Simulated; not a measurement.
# ErIn3, PBE: a self-consistent calculation at fixed positions

Program: an electronic-structure code (development build), plane waves with its own PAW datasets. The cell is a known structure type with other elements put in, at an estimated volume. It was generated, and needn't be a real material.

## Input

Lengths are in Å, energies in eV and positions fractional. Keys for the starting density, mixing and convergence are left out.

```yaml
crystal:
  lattice:
    - [4.615173, 0.0, 0.0]
    - [0.0, 4.615173, 0.0]
    - [0.0, 0.0, 4.615173]
  atoms:
    - { symbol: Er, position: [0.0, 0.0, 0.0] }
    - { symbol: In, position: [0.0, 0.5, 0.5] }
    - { symbol: In, position: [0.5, 0.0, 0.5] }
    - { symbol: In, position: [0.5, 0.5, 0.0] }
kpoints:
  mp_grid: { grid: [4, 4, 4], shift: [0.0, 0.0, 0.0] }
magnetization:
  spin_polarized: false
scf:
  occupations: { method: fermi_dirac }
  lower_state_search: "off"
hamiltonian:
  pseudopotentials: { kind: paw }
  xc: pbe
basis:
  ecutwfc: 420
```

## Result

- Free energy: -28881.3153 eV per cell, -7220.3288 eV per atom (its zero depends on the PAW datasets)
- Energy extrapolated to zero smearing: -28881.0305 eV per cell
- Valence electrons: 61
- k-points at the start of the run: 10
- Spin: not polarised

Electrons near each atom are the smooth valence density's integral over a sphere (radii in Å: Er 1.40, In 1.40). The spheres may overlap, only waves up to 11 Å⁻¹ are summed, and the values aren't ionic charges.

| Atom | Electrons |
|---|---|
| Er 1 | 20.02 |
| In 2 | 11.47 |
| In 3 | 11.47 |
| In 4 | 11.47 |

Long-wave Fourier components of the smooth valence density, as its integral over the cell times exp(-iG·r), in electrons:

| h k l | d, Å | Re | Im |
|---|---|---|---|
| 0 0 1 | 4.615 | 7.93 | 0.00 |
| 0 1 0 | 4.615 | 7.93 | 0.00 |
| 1 0 0 | 4.615 | 7.93 | 0.00 |
| 0 1 1 | 3.263 | 7.14 | 0.00 |
| 0 1 -1 | 3.263 | 7.14 | 0.00 |
| 1 0 1 | 3.263 | 7.14 | 0.00 |
| 1 0 -1 | 3.263 | 7.14 | 0.00 |
| 1 1 0 | 3.263 | 7.14 | 0.00 |
| 1 -1 0 | 3.263 | 7.14 | 0.00 |
| 1 1 1 | 2.665 | 33.5 | 0.00 |
| 1 1 -1 | 2.665 | 33.5 | 0.00 |
| 1 -1 1 | 2.665 | 33.5 | 0.00 |
| 1 -1 -1 | 2.665 | 33.5 | 0.00 |
| 0 0 2 | 2.308 | 29.0 | 0.00 |

This state isn't known to be the ground state.
